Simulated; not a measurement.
# Hg2Cs4S4, LDA: a self-consistent calculation at fixed positions

Program: an electronic-structure code (development build), plane waves with its own PAW datasets. The cell is a known structure type with other elements put in, at an estimated volume. It was generated, and needn't be a real material.

## Input

Lengths are in Å, energies in eV and positions fractional. Keys for the starting density, mixing and convergence are left out.

```yaml
crystal:
  lattice:
    - [8.089463, 0.0, 0.0]
    - [0.0, 10.209748, 0.0]
    - [0.0, 0.0, 4.656267]
  atoms:
    - { symbol: Hg, position: [0.5, 0.5, 0.0] }
    - { symbol: Hg, position: [0.0, 0.0, 0.0] }
    - { symbol: Cs, position: [0.39222, 0.83311, 0.5] }
    - { symbol: Cs, position: [0.60778, 0.16689, 0.5] }
    - { symbol: Cs, position: [0.89222, 0.66689, 0.5] }
    - { symbol: Cs, position: [0.10778, 0.33311, 0.5] }
    - { symbol: S, position: [0.23025, 0.59445, 0.0] }
    - { symbol: S, position: [0.76975, 0.40555, 0.0] }
    - { symbol: S, position: [0.73025, 0.90555, 0.0] }
    - { symbol: S, position: [0.26975, 0.09445, 0.0] }
kpoints:
  mp_grid: { grid: [3, 2, 4], shift: [0.0, 0.5, 0.0] }
magnetization:
  spin_polarized: false
scf:
  occupations: { method: fermi_dirac }
  lower_state_search: "off"
hamiltonian:
  pseudopotentials: { kind: paw }
  xc: lda
basis:
  ecutwfc: 420
```

## Result

- Free energy: -52550.9973 eV per cell, -5255.0997 eV per atom (its zero depends on the PAW datasets)
- Energy extrapolated to zero smearing: -52550.9973 eV per cell
- Valence electrons: 100
- k-points at the start of the run: 6
- Spin: not polarised

Electrons near each atom are the smooth valence density's integral over a sphere (radii in Å: Hg 1.40, Cs 1.40, S 1.32). The spheres may overlap, only waves up to 11 Å⁻¹ are summed, and the values aren't ionic charges.

| Atom | Electrons |
|---|---|
| Hg 1 | 18.64 |
| Hg 2 | 18.64 |
| Cs 3 | 6.67 |
| Cs 4 | 6.67 |
| Cs 5 | 6.67 |
| Cs 6 | 6.67 |
| S 7 | 5.21 |
| S 8 | 5.21 |
| S 9 | 5.21 |
| S 10 | 5.21 |

Long-wave Fourier components of the smooth valence density, as its integral over the cell times exp(-iG·r), in electrons:

| h k l | d, Å | Re | Im |
|---|---|---|---|
| 1 1 0 | 6.340 | 22.7 | 0.00 |
| 1 -1 0 | 6.340 | 22.7 | 0.00 |
| 0 2 0 | 5.105 | 28.7 | 0.00 |
| 0 0 1 | 4.656 | 28.1 | 0.00 |
| 1 2 0 | 4.317 | -4.52 | 0.00 |
| 1 -2 0 | 4.317 | 4.52 | 0.00 |
| 2 0 0 | 4.045 | 18.6 | 0.00 |
| 2 1 0 | 3.760 | -12.9 | 0.00 |
| 2 -1 0 | 3.760 | 12.9 | 0.00 |
| 1 1 1 | 3.753 | 34.4 | 0.00 |
| 1 1 -1 | 3.753 | 34.4 | 0.00 |
| 1 -1 1 | 3.753 | 34.4 | 0.00 |
| 1 -1 -1 | 3.753 | 34.4 | 0.00 |
| 0 2 1 | 3.440 | 40.0 | 0.00 |

This state isn't known to be the ground state.
